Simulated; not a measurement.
# TaNaAs3, a composed functional: a self-consistent calculation at fixed positions

Program: an electronic-structure code (development build), plane waves with its own PAW datasets. The cell is a known structure type with other elements put in, at an estimated volume. It was generated, and needn't be a real material.

## Input

Lengths are in Å, energies in eV and positions fractional. Keys for the starting density, mixing and convergence are left out.

```yaml
crystal:
  lattice:
    - [4.730919, 0.0, 0.0]
    - [0.0, 4.730919, 0.0]
    - [0.0, 0.0, 4.730919]
  atoms:
    - { symbol: Ta, position: [0.5, 0.5, 0.5] }
    - { symbol: Na, position: [0.0, 0.0, 0.0] }
    - { symbol: As, position: [0.5, 0.5, 0.0] }
    - { symbol: As, position: [0.0, 0.5, 0.5] }
    - { symbol: As, position: [0.5, 0.0, 0.5] }
kpoints:
  mp_grid: { grid: [2, 2, 2], shift: [0, 0, 0] }
magnetization:
  spin_polarized: false
scf:
  occupations: { method: fermi_dirac }
hamiltonian:
  pseudopotentials: { kind: paw }
  xc:
    exchange: pbe
    correlation: pbe
    exx: { coeff: 0.343, omega: 0.154 }
basis:
  ecutwfc: 420
```

## Result

The hybrid ran on the mesh above. Its free energy and density were then corrected to a 4×4×4 mesh, by adding the change that a PBE run showed between the two meshes.

- Free energy: -25992.0105 eV per cell, -5198.4021 eV per atom (its zero depends on the PAW datasets)
- Valence electrons: 67
- k-points at the start of the run: 4
- Spin: not polarised

Electrons near each atom are the smooth valence density's integral over a sphere (radii in Å: Ta 1.40, Na 1.40, As 1.40). The spheres may overlap, only waves up to 11 Å⁻¹ are summed, and the values aren't ionic charges.

| Atom | Electrons |
|---|---|
| Ta 1 | 12.01 |
| Na 2 | 8.20 |
| As 3 | 14.25 |
| As 4 | 14.25 |
| As 5 | 14.25 |

Long-wave Fourier components of the smooth valence density, as its integral over the cell times exp(-iG·r), in electrons:

| h k l | d, Å | Re | Im |
|---|---|---|---|
| 0 0 1 | 4.731 | -14.6 | 0.00 |
| 0 1 0 | 4.731 | -14.6 | 0.00 |
| 1 0 0 | 4.731 | -14.6 | 0.00 |
| 0 1 1 | 3.345 | 3.65 | 0.00 |
| 0 1 -1 | 3.345 | 3.65 | 0.00 |
| 1 0 1 | 3.345 | 3.65 | 0.00 |
| 1 0 -1 | 3.345 | 3.65 | 0.00 |
| 1 1 0 | 3.345 | 3.65 | 0.00 |
| 1 -1 0 | 3.345 | 3.65 | 0.00 |
| 1 1 1 | 2.731 | 28.7 | 0.00 |
| 1 1 -1 | 2.731 | 28.7 | 0.00 |
| 1 -1 1 | 2.731 | 28.7 | 0.00 |
| 1 -1 -1 | 2.731 | 28.7 | 0.00 |
| 0 0 2 | 2.365 | 35.5 | 0.00 |

This state isn't known to be the ground state.
